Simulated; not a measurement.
# Co2P4, HSE06: a self-consistent calculation at fixed positions

Program: an electronic-structure code (development build), plane waves with its own PAW datasets. The cell is a known structure type with other elements put in, then strained and with its atoms displaced. It was generated, and needn't be a real material.

## Input

Lengths are in Å, energies in eV and positions fractional. Keys for the starting density, mixing and convergence are left out.

```yaml
crystal:
  lattice:
    - [5.075987, 0.045161, 0.003021]
    - [0.051447, 5.778024, 0.022579]
    - [0.001652, 0.010839, 2.779719]
  atoms:
    - { symbol: Co, position: [0.935845, 0.003305, 0.013914] }
    - { symbol: Co, position: [0.461566, 0.464598, 0.496088] }
    - { symbol: P, position: [0.106695, 0.384168, 0.989347] }
    - { symbol: P, position: [0.815487, 0.629395, 0.962471] }
    - { symbol: P, position: [0.675669, 0.125611, 0.582086] }
    - { symbol: P, position: [0.36065, 0.873807, 0.513928] }
kpoints:
  mp_grid: { grid: [2, 2, 4], shift: [0, 0, 0] }
magnetization:
  spin_polarized: false
scf:
  occupations: { method: methfessel_paxton, width: 0.052 }
hamiltonian:
  pseudopotentials: { kind: paw }
  xc: hse06
basis:
  ecutwfc: 420
```

## Result

The hybrid ran on the mesh above. Its free energy and density were then corrected to a 4×3×6 mesh, by adding the change that a PBE run showed between the two meshes.

- Free energy: -13273.2090 eV per cell, -2212.2015 eV per atom (its zero depends on the PAW datasets)
- Valence electrons: 54
- k-points at the start of the run: 12
- Spin: not polarised

Electrons near each atom are the smooth valence density's integral over a sphere (radii in Å: Co 1.39, P 1.39). The spheres may overlap, only waves up to 11 Å⁻¹ are summed, and the values aren't ionic charges.

| Atom | Electrons |
|---|---|
| Co 1 | 17.58 |
| Co 2 | 17.10 |
| P 3 | 4.93 |
| P 4 | 4.90 |
| P 5 | 5.56 |
| P 6 | 4.53 |

Long-wave Fourier components of the smooth valence density, as its integral over the cell times exp(-iG·r), in electrons:

| h k l | d, Å | Re | Im |
|---|---|---|---|
| 0 1 0 | 5.777 | 0.29 | -3.54 |
| 1 0 0 | 5.075 | -0.48 | 3.80 |
| 1 1 0 | 3.847 | 21.6 | 10.4 |
| 1 -1 0 | 3.780 | 22.3 | 6.83 |
| 0 2 0 | 2.889 | 23.7 | 4.76 |
| 0 0 1 | 2.780 | 0.12 | -0.04 |
| 2 0 0 | 2.538 | 16.7 | 13.6 |
| 1 2 0 | 2.530 | 5.39 | -3.08 |
| 0 1 1 | 2.513 | 19.6 | 1.73 |
| 0 1 -1 | 2.497 | 19.4 | 2.71 |
| 1 -2 0 | 2.491 | -4.01 | 7.01 |
| 1 0 1 | 2.439 | 23.1 | 6.59 |
| 1 0 -1 | 2.437 | 23.5 | 8.09 |
| 2 1 0 | 2.339 | -2.86 | 0.69 |

This state isn't known to be the ground state.
